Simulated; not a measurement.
# LaSi2Ru2, a composed functional: a self-consistent calculation at fixed positions

Program: an electronic-structure code (development build), plane waves with its own PAW datasets. The cell is a known structure type with other elements put in, then strained and with its atoms displaced. It was generated, and needn't be a real material.

## Input

Lengths are in Å, energies in eV and positions fractional. Keys for the starting density, mixing and convergence are left out.

```yaml
crystal:
  lattice:
    - [0.007837, 3.92183, 0.015584]
    - [4.058287, 0.007837, 0.154651]
    - [1.839075, 1.945286, -5.002053]
  atoms:
    - { symbol: La, position: [0.998518, 0.014489, 0.022701] }
    - { symbol: Si, position: [0.374515, 0.364417, 0.265734] }
    - { symbol: Si, position: [0.674339, 0.627686, 0.746288] }
    - { symbol: Ru, position: [0.720483, 0.215535, 0.539129] }
    - { symbol: Ru, position: [0.251251, 0.758524, 0.466259] }
kpoints:
  mp_grid: { grid: [5, 5, 4], shift: [0.5, 0.0, 0.5] }
magnetization:
  spin_polarized: false
scf:
  occupations: { method: fermi_dirac }
  lower_state_search: "off"
hamiltonian:
  pseudopotentials: { kind: paw }
  xc: { exchange: { b88: 0.53, rpw86: 0.47 }, correlation: pbe }
basis:
  ecutwfc: 420
```

## Result

- Free energy: -19393.0848 eV per cell, -3878.6170 eV per atom (its zero depends on the PAW datasets)
- Energy extrapolated to zero smearing: -19393.0383 eV per cell
- Valence electrons: 51
- k-points at the start of the run: 50
- Spin: not polarised

Electrons near each atom are the smooth valence density's integral over a sphere (radii in Å: La 1.40, Si 1.40, Ru 1.40). The spheres may overlap, only waves up to 11 Å⁻¹ are summed, and the values aren't ionic charges.

| Atom | Electrons |
|---|---|
| La 1 | 8.40 |
| Si 2 | 4.26 |
| Si 3 | 4.18 |
| Ru 4 | 15.64 |
| Ru 5 | 15.72 |

Long-wave Fourier components of the smooth valence density, as its integral over the cell times exp(-iG·r), in electrons:

| h k l | d, Å | Re | Im |
|---|---|---|---|
| 0 0 1 | 5.076 | -18.9 | -0.62 |
| 0 1 0 | 3.864 | 6.38 | -0.34 |
| 1 0 0 | 3.668 | 1.22 | 0.17 |
| 0 1 1 | 3.666 | 5.06 | -1.11 |
| 1 0 1 | 3.649 | -0.28 | -0.41 |
| 1 1 1 | 2.822 | -12.8 | -3.96 |
| 1 -1 0 | 2.812 | -12.9 | -0.14 |
| 0 1 -1 | 2.700 | -1.61 | -0.38 |
| 1 0 -1 | 2.572 | 9.29 | 0.86 |
| 1 0 2 | 2.553 | 9.44 | -0.65 |
| 0 0 2 | 2.538 | 15.9 | -1.19 |
| 1 1 0 | 2.530 | 18.1 | 2.51 |
| 1 -1 1 | 2.511 | 18.3 | -0.28 |
| 0 1 2 | 2.505 | -1.59 | -1.31 |

This state isn't known to be the ground state.
